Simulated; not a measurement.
# Cr2F10Fe2, a composed functional: a self-consistent calculation at fixed positions

Program: an electronic-structure code (development build), plane waves with its own PAW datasets. The cell is a known structure type with other elements put in, at an estimated volume. It was generated, and needn't be a real material.

## Input

Lengths are in Å, energies in eV and positions fractional. Keys for the starting density, mixing and convergence are left out.

```yaml
crystal:
  lattice:
    - [4.277038, 3.073958, 0.0]
    - [4.277038, -3.073958, 0.0]
    - [3.120039, 0.0, -6.43977]
  atoms:
    - { symbol: Cr, position: [0.0, 0.0, 0.0] }
    - { symbol: Cr, position: [0.0, 0.0, 0.5] }
    - { symbol: F, position: [0.7497, 0.7957, 0.1174] }
    - { symbol: F, position: [0.2043, 0.2503, 0.3826] }
    - { symbol: F, position: [0.2503, 0.2043, 0.8826] }
    - { symbol: F, position: [0.7957, 0.7497, 0.6174] }
    - { symbol: Fe, position: [0.5426, 0.4574, 0.75] }
    - { symbol: Fe, position: [0.4574, 0.5426, 0.25] }
    - { symbol: F, position: [0.7163, 0.3031, 0.0291] }
    - { symbol: F, position: [0.6969, 0.2837, 0.4709] }
    - { symbol: F, position: [0.2837, 0.6969, 0.9709] }
    - { symbol: F, position: [0.3031, 0.7163, 0.5291] }
    - { symbol: F, position: [0.9279, 0.0721, 0.75] }
    - { symbol: F, position: [0.0721, 0.9279, 0.25] }
kpoints:
  mp_grid: { grid: [4, 4, 3], shift: [0.5, 0.5, 0.0] }
magnetization:
  spin_polarized: false
scf:
  occupations: { method: fermi_dirac }
  lower_state_search: "off"
hamiltonian:
  pseudopotentials: { kind: paw }
  xc: { exchange: r2scan, correlation: pbe }
basis:
  ecutwfc: 500
```

## Result

- Free energy: -23831.2121 eV per cell, -1702.2294 eV per atom (its zero depends on the PAW datasets)
- Energy extrapolated to zero smearing: -23830.9765 eV per cell
- Valence electrons: 130
- k-points at the start of the run: 16
- Spin: not polarised

Electrons near each atom are the smooth valence density's integral over a sphere (radii in Å: Cr 1.40, F 0.96, Fe 1.40). The spheres may overlap, only waves up to 11 Å⁻¹ are summed, and the values aren't ionic charges.

| Atom | Electrons |
|---|---|
| Cr 1 | 15.69 |
| Cr 2 | 15.69 |
| F 3 | 6.81 |
| F 4 | 6.81 |
| F 5 | 6.81 |
| F 6 | 6.81 |
| Fe 7 | 15.02 |
| Fe 8 | 15.02 |
| F 9 | 6.79 |
| F 10 | 6.79 |
| F 11 | 6.79 |
| F 12 | 6.79 |
| F 13 | 6.86 |
| F 14 | 6.86 |

Long-wave Fourier components of the smooth valence density, as its integral over the cell times exp(-iG·r), in electrons:

| h k l | d, Å | Re | Im |
|---|---|---|---|
| 0 1 0 | 4.804 | 4.97 | 0.00 |
| 1 0 0 | 4.804 | 4.97 | 0.00 |
| 0 1 1 | 4.479 | 8.98 | 0.00 |
| 1 0 1 | 4.479 | -8.98 | 0.00 |
| 1 1 0 | 3.849 | 59.1 | 0.00 |
| 0 1 -1 | 3.429 | -5.96 | 0.00 |
| 1 0 -1 | 3.429 | 5.96 | 0.00 |
| 1 1 2 | 3.269 | 8.81 | 0.00 |
| 0 0 2 | 3.220 | 7.74 | 0.00 |
| 0 1 2 | 3.092 | 47.4 | 0.00 |
| 1 0 2 | 3.092 | 47.4 | 0.00 |
| 1 -1 0 | 3.074 | 47.6 | 0.00 |
| 1 -1 1 | 2.774 | 4.80 | 0.00 |
| 1 -1 -1 | 2.774 | -4.80 | 0.00 |

This state isn't known to be the ground state.
